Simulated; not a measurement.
# Ag2S6O2K6, PBE: a self-consistent calculation at fixed positions

Program: an electronic-structure code (development build), plane waves with its own PAW datasets. The cell is a slab in vacuum. It was generated, and needn't be a real material.

## Input

Lengths are in Å, energies in eV and positions fractional. Keys for the starting density, mixing and convergence are left out.

```yaml
crystal:
  lattice:
    - [7.73597, 0.0, 0.0]
    - [-0.502692, 7.826474, 0.0]
    - [0.0, 0.0, 22.45502215]
  atoms:
    - { symbol: Ag, position: [0.500635, 0.596856, 0.48320341] }
    - { symbol: Ag, position: [0.249614, 0.245086, 0.45489175] }
    - { symbol: S, position: [0.443634, 0.775791, 0.56184526] }
    - { symbol: S, position: [0.294082, 0.021068, 0.37853447] }
    - { symbol: S, position: [0.490669, 0.306801, 0.52714965] }
    - { symbol: S, position: [0.264763, 0.510141, 0.41525407] }
    - { symbol: S, position: [0.764267, 0.664563, 0.42393462] }
    - { symbol: S, position: [0.972493, 0.143836, 0.52751055] }
    - { symbol: O, position: [0.912858, 0.525728, 0.54527456] }
    - { symbol: O, position: [0.796623, 0.291455, 0.40815172] }
    - { symbol: K, position: [0.684169, 0.537804, 0.62146553] }
    - { symbol: K, position: [0.741899, 0.030851, 0.61445577] }
    - { symbol: K, position: [0.647552, 0.007591, 0.45967523] }
    - { symbol: K, position: [0.103069, 0.811281, 0.48625094] }
    - { symbol: K, position: [0.182132, 0.518668, 0.60872931] }
    - { symbol: K, position: [0.211403, 0.098438, 0.62125893] }
kpoints:
  mp_grid: { grid: [3, 3, 1], shift: [0.0, 0.5, 0.0] }
magnetization:
  spin_polarized: false
scf:
  occupations: { method: fermi_dirac }
  lower_state_search: "off"
hamiltonian:
  pseudopotentials: { kind: paw }
  xc: pbe
efield:
  axis: 3
  dipole_correction: true
basis:
  ecutwfc: 420
```

## Result

- Free energy: -30947.6671 eV per cell, -1934.2292 eV per atom (its zero depends on the PAW datasets)
- Energy extrapolated to zero smearing: -30947.2055 eV per cell
- Valence electrons: 140
- k-points at the start of the run: 5
- Spin: not polarised

Electrons near each atom are the smooth valence density's integral over a sphere (radii in Å: Ag 1.40, S 1.32, O 0.95, K 1.40). The spheres may overlap, only waves up to 11 Å⁻¹ are summed, and the values aren't ionic charges.

| Atom | Electrons |
|---|---|
| Ag 1 | 18.19 |
| Ag 2 | 18.08 |
| S 3 | 5.34 |
| S 4 | 4.96 |
| S 5 | 5.20 |
| S 6 | 5.15 |
| S 7 | 4.92 |
| S 8 | 5.15 |
| O 9 | 5.34 |
| O 10 | 5.16 |
| K 11 | 7.90 |
| K 12 | 7.87 |
| K 13 | 7.87 |
| K 14 | 7.87 |
| K 15 | 7.88 |
| K 16 | 7.86 |

Long-wave Fourier components of the smooth valence density, as its integral over the cell times exp(-iG·r), in electrons:

| h k l | d, Å | Re | Im |
|---|---|---|---|
| 0 0 1 | 22.455 | -123 | 5.98 |
| 0 0 2 | 11.227 | 81.7 | -4.69 |
| 0 1 0 | 7.827 | -12.2 | -8.33 |
| 1 0 0 | 7.720 | -14.4 | -13.5 |
| 0 0 3 | 7.485 | -35.1 | -5.60 |
| 0 1 1 | 7.390 | 9.00 | 4.96 |
| 0 1 -1 | 7.390 | 15.3 | 8.03 |
| 1 0 1 | 7.301 | 8.94 | 15.2 |
| 1 0 -1 | 7.301 | 18.9 | 9.47 |
| 0 1 2 | 6.420 | -5.58 | 0.05 |
| 0 1 -2 | 6.420 | -17.7 | -3.86 |
| 1 0 2 | 6.361 | -4.79 | -14.9 |
| 1 0 -2 | 6.361 | -20.7 | -4.43 |
| 1 -1 0 | 5.681 | 23.3 | 8.17 |

This state isn't known to be the ground state.
